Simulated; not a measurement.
# Yb3AuGe3Pd2, a composed functional: a self-consistent calculation at fixed positions

Program: an electronic-structure code (development build), plane waves with its own PAW datasets. The cell is a known structure type with other elements put in, at an estimated volume. It was generated, and needn't be a real material.

## Input

Lengths are in Å, energies in eV and positions fractional. Keys for the starting density, mixing and convergence are left out.

```yaml
crystal:
  lattice:
    - [7.04065502, 0.0, 0.0]
    - [-3.52032751, 6.09738993, 0.0]
    - [0.0, 0.0, 4.25501834]
  atoms:
    - { symbol: Yb, position: [0.4197, 0.0, 0.5] }
    - { symbol: Yb, position: [0.5803, 0.5803, 0.5] }
    - { symbol: Yb, position: [0.0, 0.4197, 0.5] }
    - { symbol: Au, position: [0.0, 0.0, 0.5] }
    - { symbol: Ge, position: [0.7512, 0.0, 0.0] }
    - { symbol: Ge, position: [0.2488, 0.2488, 0.0] }
    - { symbol: Ge, position: [0.0, 0.7512, 0.0] }
    - { symbol: Pd, position: [0.3333, 0.6667, 0.0] }
    - { symbol: Pd, position: [0.6667, 0.3333, 0.0] }
kpoints:
  mp_grid: { grid: [3, 3, 4], shift: [0.0, 0.0, 0.0] }
magnetization:
  spin_polarized: false
scf:
  occupations: { method: fermi_dirac }
  lower_state_search: standard
hamiltonian:
  pseudopotentials: { kind: paw }
  xc: { exchange: r2scan, correlation: pbesol }
basis:
  ecutwfc: 500
```

## Result

- Free energy: -81548.3352 eV per cell, -9060.9261 eV per atom (its zero depends on the PAW datasets)
- Energy extrapolated to zero smearing: -81548.1250 eV per cell
- Valence electrons: 169
- k-points at the start of the run: 12
- Spin: not polarised

Electrons near each atom are the smooth valence density's integral over a sphere (radii in Å: Yb 1.40, Au 1.40, Ge 1.40, Pd 1.40). The spheres may overlap, only waves up to 11 Å⁻¹ are summed, and the values aren't ionic charges.

| Atom | Electrons |
|---|---|
| Yb 1 | 22.05 |
| Yb 2 | 22.05 |
| Yb 3 | 22.05 |
| Au 4 | 18.02 |
| Ge 5 | 12.93 |
| Ge 6 | 12.93 |
| Ge 7 | 12.93 |
| Pd 8 | 17.44 |
| Pd 9 | 17.44 |

Long-wave Fourier components of the smooth valence density, as its integral over the cell times exp(-iG·r), in electrons:

| h k l | d, Å | Re | Im |
|---|---|---|---|
| 1 0 0 | 6.097 | -2.69 | 0.00 |
| 0 1 0 | 6.097 | -2.69 | 0.00 |
| 1 -1 0 | 6.097 | -2.71 | 0.00 |
| 0 0 1 | 4.255 | -9.77 | 0.00 |
| 1 1 0 | 3.520 | 7.21 | -11.6 |
| 2 -1 0 | 3.520 | 7.21 | 11.6 |
| 1 -2 0 | 3.520 | 7.21 | -11.6 |
| 1 0 1 | 3.489 | -2.28 | 0.00 |
| 1 0 -1 | 3.489 | -2.28 | 0.00 |
| 0 1 1 | 3.489 | -2.28 | 0.00 |
| 0 1 -1 | 3.489 | -2.28 | 0.00 |
| 1 -1 1 | 3.489 | -2.29 | 0.00 |
| 1 -1 -1 | 3.489 | -2.29 | 0.00 |
| 2 0 0 | 3.049 | 24.4 | 0.00 |

This state isn't known to be the ground state.
